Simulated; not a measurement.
# Mn2Ni2O6, r2SCAN: a self-consistent calculation at fixed positions

Program: an electronic-structure code (development build), plane waves with its own PAW datasets. The cell is a known structure type with other elements put in, at an estimated volume. It was generated, and needn't be a real material.

## Input

Lengths are in Å, energies in eV and positions fractional. Keys for the starting density, mixing and convergence are left out.

```yaml
crystal:
  lattice:
    - [0.0, -2.77573824, 4.04961978]
    - [2.29166329, -1.56620136, -4.04961978]
    - [2.96742903, 1.56620136, 4.04961978]
  atoms:
    - { symbol: Mn, position: [0.6383, 0.3617, 0.0851] }
    - { symbol: Mn, position: [0.3617, 0.6383, 0.9149] }
    - { symbol: Ni, position: [0.8488, 0.1512, 0.4536] }
    - { symbol: Ni, position: [0.1512, 0.8488, 0.5464] }
    - { symbol: O, position: [0.04, 0.557, 0.744] }
    - { symbol: O, position: [0.443, 0.227, 0.744] }
    - { symbol: O, position: [0.773, 0.96, 0.744] }
    - { symbol: O, position: [0.96, 0.443, 0.256] }
    - { symbol: O, position: [0.557, 0.773, 0.256] }
    - { symbol: O, position: [0.227, 0.04, 0.256] }
kpoints:
  mp_grid: { grid: [5, 5, 4], shift: [0.5, 0.5, 0.5] }
magnetization:
  spin_polarized: false
scf:
  occupations: { method: fermi_dirac, width: 0.0737 }
  lower_state_search: "off"
hamiltonian:
  pseudopotentials: { kind: paw }
  xc: r2scan
basis:
  ecutwfc: 500
```

## Result

- Free energy: -22905.7161 eV per cell, -2290.5716 eV per atom (its zero depends on the PAW datasets)
- Energy extrapolated to zero smearing: -22905.6287 eV per cell
- Valence electrons: 102
- k-points at the start of the run: 50
- Spin: not polarised

Electrons near each atom are the smooth valence density's integral over a sphere (radii in Å: Mn 1.40, Ni 1.38, O 0.95). The spheres may overlap, only waves up to 11 Å⁻¹ are summed, and the values aren't ionic charges.

| Atom | Electrons |
|---|---|
| Mn 1 | 14.99 |
| Mn 2 | 14.99 |
| Ni 3 | 18.75 |
| Ni 4 | 18.75 |
| O 5 | 5.71 |
| O 6 | 5.71 |
| O 7 | 5.71 |
| O 8 | 5.71 |
| O 9 | 5.71 |
| O 10 | 5.71 |

Long-wave Fourier components of the smooth valence density, as its integral over the cell times exp(-iG·r), in electrons:

| h k l | d, Å | Re | Im |
|---|---|---|---|
| 0 0 1 | 4.430 | -9.60 | 0.00 |
| 0 1 0 | 4.050 | 3.95 | 0.00 |
| 1 0 0 | 4.050 | 3.95 | 0.00 |
| 1 -1 1 | 4.050 | 3.95 | 0.00 |
| 1 0 1 | 3.581 | -16.9 | 0.00 |
| 0 1 -1 | 3.581 | -16.9 | 0.00 |
| 1 -1 0 | 3.581 | -16.9 | 0.00 |
| 0 1 1 | 2.618 | -34.5 | 0.00 |
| 1 0 -1 | 2.618 | -34.5 | 0.00 |
| 1 -1 2 | 2.618 | -34.5 | 0.00 |
| 1 1 0 | 2.455 | 31.4 | 0.00 |
| 1 -2 1 | 2.455 | 31.4 | 0.00 |
| 2 -1 1 | 2.455 | 31.4 | 0.00 |
| 1 0 2 | 2.254 | 5.89 | 0.00 |

This state isn't known to be the ground state.
